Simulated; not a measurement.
# HgSnCu2S4, r2SCAN: a self-consistent calculation at fixed positions

Program: an electronic-structure code (development build), plane waves with its own PAW datasets. The cell is strained, with displaced atoms. It was generated, and needn't be a real material.

## Input

Lengths are in Å, energies in eV and positions fractional. Keys for the starting density, mixing and convergence are left out.

```yaml
crystal:
  lattice:
    - [-0.078049, 5.5115, 0.033688]
    - [5.57608, -0.078049, -0.010166]
    - [2.758908, 2.683941, -5.398905]
  atoms:
    - { symbol: Hg, position: [0.007977, 0.038018, 0.987958] }
    - { symbol: Sn, position: [0.478113, 0.495547, 0.007928] }
    - { symbol: Cu, position: [0.261738, 0.769141, 0.482341] }
    - { symbol: Cu, position: [0.749411, 0.234385, 0.503658] }
    - { symbol: S, position: [0.625065, 0.61998, 0.267476] }
    - { symbol: S, position: [0.389117, 0.896806, 0.73733] }
    - { symbol: S, position: [0.108323, 0.10549, 0.295901] }
    - { symbol: S, position: [0.867701, 0.389993, 0.708752] }
kpoints:
  mp_grid: { grid: [4, 4, 4], shift: [0.0, 0.5, 0.0] }
magnetization:
  spin_polarized: false
scf:
  occupations: { method: gaussian, width: 0.0146 }
  lower_state_search: "off"
hamiltonian:
  pseudopotentials: { kind: paw }
  xc: r2scan
basis:
  ecutwfc: 500
```

## Result

- Free energy: -36754.8581 eV per cell, -4594.3573 eV per atom (its zero depends on the PAW datasets)
- Energy extrapolated to zero smearing: -36754.8581 eV per cell
- Valence electrons: 96
- k-points at the start of the run: 32
- Spin: not polarised

Electrons near each atom are the smooth valence density's integral over a sphere (radii in Å: Hg 1.40, Sn 1.40, Cu 1.40, S 1.32). The spheres may overlap, only waves up to 11 Å⁻¹ are summed, and the values aren't ionic charges.

| Atom | Electrons |
|---|---|
| Hg 1 | 18.70 |
| Sn 2 | 12.27 |
| Cu 3 | 18.68 |
| Cu 4 | 18.98 |
| S 5 | 5.40 |
| S 6 | 5.50 |
| S 7 | 5.55 |
| S 8 | 5.45 |

Long-wave Fourier components of the smooth valence density, as its integral over the cell times exp(-iG·r), in electrons:

| h k l | d, Å | Re | Im |
|---|---|---|---|
| 0 0 1 | 5.410 | -9.64 | -0.73 |
| 0 1 1 | 4.962 | 4.35 | -1.43 |
| 0 1 0 | 4.949 | 9.18 | -4.06 |
| 1 0 0 | 4.934 | 4.19 | -1.48 |
| 1 0 1 | 4.886 | 3.60 | -1.35 |
| 1 -1 0 | 3.975 | -7.74 | 3.77 |
| 1 1 1 | 3.865 | -8.06 | -1.21 |
| 1 -1 -1 | 3.220 | 51.0 | 12.4 |
| 1 -1 1 | 3.186 | 51.0 | -6.66 |
| 1 1 0 | 3.154 | 50.2 | -14.9 |
| 1 1 2 | 3.136 | 51.3 | 10.8 |
| 1 0 -1 | 3.035 | 6.92 | -3.01 |
| 0 1 2 | 3.033 | 3.48 | 0.31 |
| 0 1 -1 | 3.024 | -1.51 | -3.73 |

This state isn't known to be the ground state.
